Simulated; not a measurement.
# Li6Ag4Ge6, r2SCAN: a self-consistent calculation at fixed positions

Program: an electronic-structure code (development build), plane waves with its own PAW datasets. The cell is a known structure type with other elements put in, at an estimated volume, with no exact symmetry. It was generated, and needn't be a real material.

## Input

Lengths are in Å, energies in eV and positions fractional. Keys for the starting density, mixing and convergence are left out.

```yaml
crystal:
  lattice:
    - [6.08368515, 0.17074709, 0.00434362]
    - [0.17074709, 6.11464297, 0.05209563]
    - [0.00437437, 0.0524676, 6.04591979]
  atoms:
    - { symbol: Li, position: [0.752024, 0.246156, 0.265916] }
    - { symbol: Li, position: [0.25368, 0.752073, 0.70714] }
    - { symbol: Ag, position: [0.016174, 0.998455, 0.012272] }
    - { symbol: Ag, position: [0.492239, 0.989183, 0.523605] }
    - { symbol: Ag, position: [0.481266, 0.507058, 0.00973] }
    - { symbol: Ag, position: [0.97004, 0.494592, 0.486574] }
    - { symbol: Ge, position: [0.248068, 0.248079, 0.26417] }
    - { symbol: Ge, position: [0.234723, 0.222252, 0.757194] }
    - { symbol: Ge, position: [0.748143, 0.764345, 0.753126] }
    - { symbol: Ge, position: [0.742856, 0.754358, 0.239539] }
    - { symbol: Li, position: [0.99414, 0.999752, 0.53119] }
    - { symbol: Li, position: [0.466478, 0.004426, 0.010308] }
    - { symbol: Li, position: [0.506709, 0.456538, 0.489967] }
    - { symbol: Li, position: [0.98561, 0.505196, 0.010554] }
    - { symbol: Ge, position: [0.260956, 0.749961, 0.295185] }
    - { symbol: Ge, position: [0.794898, 0.224802, 0.743956] }
kpoints:
  mp_grid: { grid: [3, 3, 3], shift: [0.5, 0.5, 0.0] }
magnetization:
  spin_polarized: false
scf:
  occupations: { method: fermi_dirac, width: 0.0317 }
  lower_state_search: "off"
hamiltonian:
  pseudopotentials: { kind: paw }
  xc: r2scan
basis:
  ecutwfc: 500
```

## Result

- Free energy: -57463.1409 eV per cell, -3591.4463 eV per atom (its zero depends on the PAW datasets)
- Energy extrapolated to zero smearing: -57463.1350 eV per cell
- Valence electrons: 178
- k-points at the start of the run: 14
- Spin: not polarised

Electrons near each atom are the smooth valence density's integral over a sphere (radii in Å: Li 1.40, Ag 1.40, Ge 1.40). The spheres may overlap, only waves up to 11 Å⁻¹ are summed, and the values aren't ionic charges.

| Atom | Electrons |
|---|---|
| Li 1 | 2.93 |
| Li 2 | 3.06 |
| Ag 3 | 18.45 |
| Ag 4 | 18.49 |
| Ag 5 | 18.22 |
| Ag 6 | 18.44 |
| Ge 7 | 13.10 |
| Ge 8 | 13.18 |
| Ge 9 | 13.07 |
| Ge 10 | 13.08 |
| Li 11 | 3.29 |
| Li 12 | 3.09 |
| Li 13 | 2.98 |
| Li 14 | 2.97 |
| Ge 15 | 13.13 |
| Ge 16 | 13.16 |

Long-wave Fourier components of the smooth valence density, as its integral over the cell times exp(-iG·r), in electrons:

| h k l | d, Å | Re | Im |
|---|---|---|---|
| 0 1 0 | 6.107 | 5.95 | 1.11 |
| 1 0 0 | 6.077 | 3.04 | -1.91 |
| 0 0 1 | 6.045 | -4.19 | -0.77 |
| 1 1 0 | 4.433 | -17.8 | -10.4 |
| 0 1 1 | 4.333 | 17.8 | 7.54 |
| 1 0 1 | 4.287 | -17.2 | 0.69 |
| 1 0 -1 | 4.284 | 17.8 | -3.26 |
| 0 1 -1 | 4.260 | -17.5 | -8.98 |
| 1 -1 0 | 4.192 | 19.1 | 4.08 |
| 1 1 1 | 3.597 | 45.3 | 1.96 |
| 1 1 -1 | 3.553 | 40.6 | 5.21 |
| 1 -1 -1 | 3.463 | 54.9 | 3.65 |
| 1 -1 1 | 3.427 | 47.6 | 0.35 |
| 0 2 0 | 3.053 | -3.11 | -1.89 |

This state isn't known to be the ground state.
